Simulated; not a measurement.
# K2Al2F8, PBEsol: a self-consistent calculation at fixed positions

Program: an electronic-structure code (development build), plane waves with its own PAW datasets. The cell matches entry 1000126 of the Crystallography Open Database, at 1.017 times its volume per atom.

## Input

Lengths are in Å, energies in eV and positions fractional. Keys for the starting density, mixing and convergence are left out.

```yaml
crystal:
  lattice:
    - [5.07187267, 0.0, 0.0]
    - [0.0, 5.07187267, 0.0]
    - [0.0, 0.0, 6.19182615]
  atoms:
    - { symbol: K, position: [0.0, 0.5, 0.5] }
    - { symbol: K, position: [0.5, 0.0, 0.5] }
    - { symbol: Al, position: [0.0, 0.0, 0.0] }
    - { symbol: Al, position: [0.5, 0.5, 0.0] }
    - { symbol: F, position: [0.0, 0.0, 0.2843] }
    - { symbol: F, position: [0.5, 0.5, 0.7157] }
    - { symbol: F, position: [0.0, 0.0, 0.7157] }
    - { symbol: F, position: [0.5, 0.5, 0.2843] }
    - { symbol: F, position: [0.2986, 0.7986, 0.0] }
    - { symbol: F, position: [0.2014, 0.2986, 0.0] }
    - { symbol: F, position: [0.7014, 0.2014, 0.0] }
    - { symbol: F, position: [0.7986, 0.7014, 0.0] }
kpoints:
  mp_grid: { grid: [4, 4, 3], shift: [0.5, 0.5, 0.0] }
magnetization:
  spin_polarized: false
scf:
  occupations: { method: fermi_dirac, width: 0.0619 }
  lower_state_search: "off"
hamiltonian:
  pseudopotentials: { kind: paw }
  xc: pbesol
basis:
  ecutwfc: 420
```

## Result

- Free energy: -10502.6368 eV per cell, -875.2197 eV per atom (its zero depends on the PAW datasets)
- Energy extrapolated to zero smearing: -10502.6368 eV per cell
- Valence electrons: 80
- k-points at the start of the run: 6
- Spin: not polarised

Electrons near each atom are the smooth valence density's integral over a sphere (radii in Å: K 1.40, Al 1.40, F 0.96). The spheres may overlap, only waves up to 11 Å⁻¹ are summed, and the values aren't ionic charges.

| Atom | Electrons |
|---|---|
| K 1 | 7.80 |
| K 2 | 7.80 |
| Al 3 | 4.78 |
| Al 4 | 4.78 |
| F 5 | 6.76 |
| F 6 | 6.76 |
| F 7 | 6.76 |
| F 8 | 6.76 |
| F 9 | 6.81 |
| F 10 | 6.81 |
| F 11 | 6.81 |
| F 12 | 6.81 |

Long-wave Fourier components of the smooth valence density, as its integral over the cell times exp(-iG·r), in electrons:

| h k l | d, Å | Re | Im |
|---|---|---|---|
| 0 0 1 | 6.192 | 9.58 | 0.00 |
| 1 1 0 | 3.586 | 11.7 | 0.00 |
| 1 -1 0 | 3.586 | 11.7 | 0.00 |
| 1 1 1 | 3.103 | 4.45 | 0.00 |
| 1 1 -1 | 3.103 | 4.45 | 0.00 |
| 1 -1 1 | 3.103 | 4.45 | 0.00 |
| 1 -1 -1 | 3.103 | 4.45 | 0.00 |
| 0 0 2 | 3.096 | 13.1 | 0.00 |
| 0 2 0 | 2.536 | 12.4 | 0.00 |
| 2 0 0 | 2.536 | 12.4 | 0.00 |
| 0 2 1 | 2.347 | -26.8 | 0.00 |
| 0 2 -1 | 2.347 | -26.8 | 0.00 |
| 2 0 1 | 2.347 | -26.8 | 0.00 |
| 2 0 -1 | 2.347 | -26.8 | 0.00 |

This state isn't known to be the ground state.
